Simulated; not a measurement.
# Sn3La, PBE: a self-consistent calculation at fixed positions

Program: an electronic-structure code (development build), plane waves with its own PAW datasets. The cell is a known structure type with other elements put in, then strained and with its atoms displaced. It was generated, and needn't be a real material.

## Input

Lengths are in Å, energies in eV and positions fractional. Keys for the starting density, mixing and convergence are left out.

```yaml
crystal:
  lattice:
    - [4.695931, 0.007102, 0.003009]
    - [0.007102, 4.67931, 0.002103]
    - [0.003009, 0.002103, 4.658322]
  atoms:
    - { symbol: Sn, position: [0.066675, 0.522355, 0.469728] }
    - { symbol: Sn, position: [0.536387, 0.02301, 0.515144] }
    - { symbol: Sn, position: [0.478866, 0.475812, 0.022757] }
    - { symbol: La, position: [0.983089, 0.034546, 0.972553] }
kpoints:
  mp_grid: { grid: [4, 4, 4], shift: [0.5, 0.5, 0.0] }
magnetization:
  spin_polarized: false
scf:
  occupations: { method: fermi_dirac }
  lower_state_search: "off"
hamiltonian:
  pseudopotentials: { kind: paw }
  xc: pbe
basis:
  ecutwfc: 420
```

## Result

- Free energy: -24324.3860 eV per cell, -6081.0965 eV per atom (its zero depends on the PAW datasets)
- Energy extrapolated to zero smearing: -24324.3519 eV per cell
- Valence electrons: 53
- k-points at the start of the run: 32
- Spin: not polarised

Electrons near each atom are the smooth valence density's integral over a sphere (radii in Å: Sn 1.40, La 1.40). The spheres may overlap, only waves up to 11 Å⁻¹ are summed, and the values aren't ionic charges.

| Atom | Electrons |
|---|---|
| Sn 1 | 12.31 |
| Sn 2 | 12.30 |
| Sn 3 | 12.33 |
| La 4 | 8.35 |

Long-wave Fourier components of the smooth valence density, as the integral over the cell of the density times exp(-iG·r), in electrons:

| h k l | d, Å | Re | Im |
|---|---|---|---|
| 1 0 0 | 4.696 | -4.50 | -2.62 |
| 0 1 0 | 4.679 | -3.95 | -3.21 |
| 0 0 1 | 4.658 | -3.88 | -1.36 |
| 1 1 0 | 3.320 | -2.62 | 9.88 |
| 1 -1 0 | 3.310 | -4.08 | 4.50 |
| 1 0 1 | 3.309 | -4.63 | 0.58 |
| 1 0 -1 | 3.305 | -2.39 | 1.17 |
| 0 1 1 | 3.303 | -3.97 | 2.23 |
| 0 1 -1 | 3.300 | -4.63 | -6.77 |
| 1 1 1 | 2.705 | 24.1 | -4.75 |
| 1 1 -1 | 2.701 | 22.3 | -4.90 |
| 1 -1 1 | 2.698 | 24.7 | -1.61 |
| 1 -1 -1 | 2.698 | 24.5 | -1.85 |
| 2 0 0 | 2.348 | 18.3 | -5.43 |

This state isn't known to be the ground state.
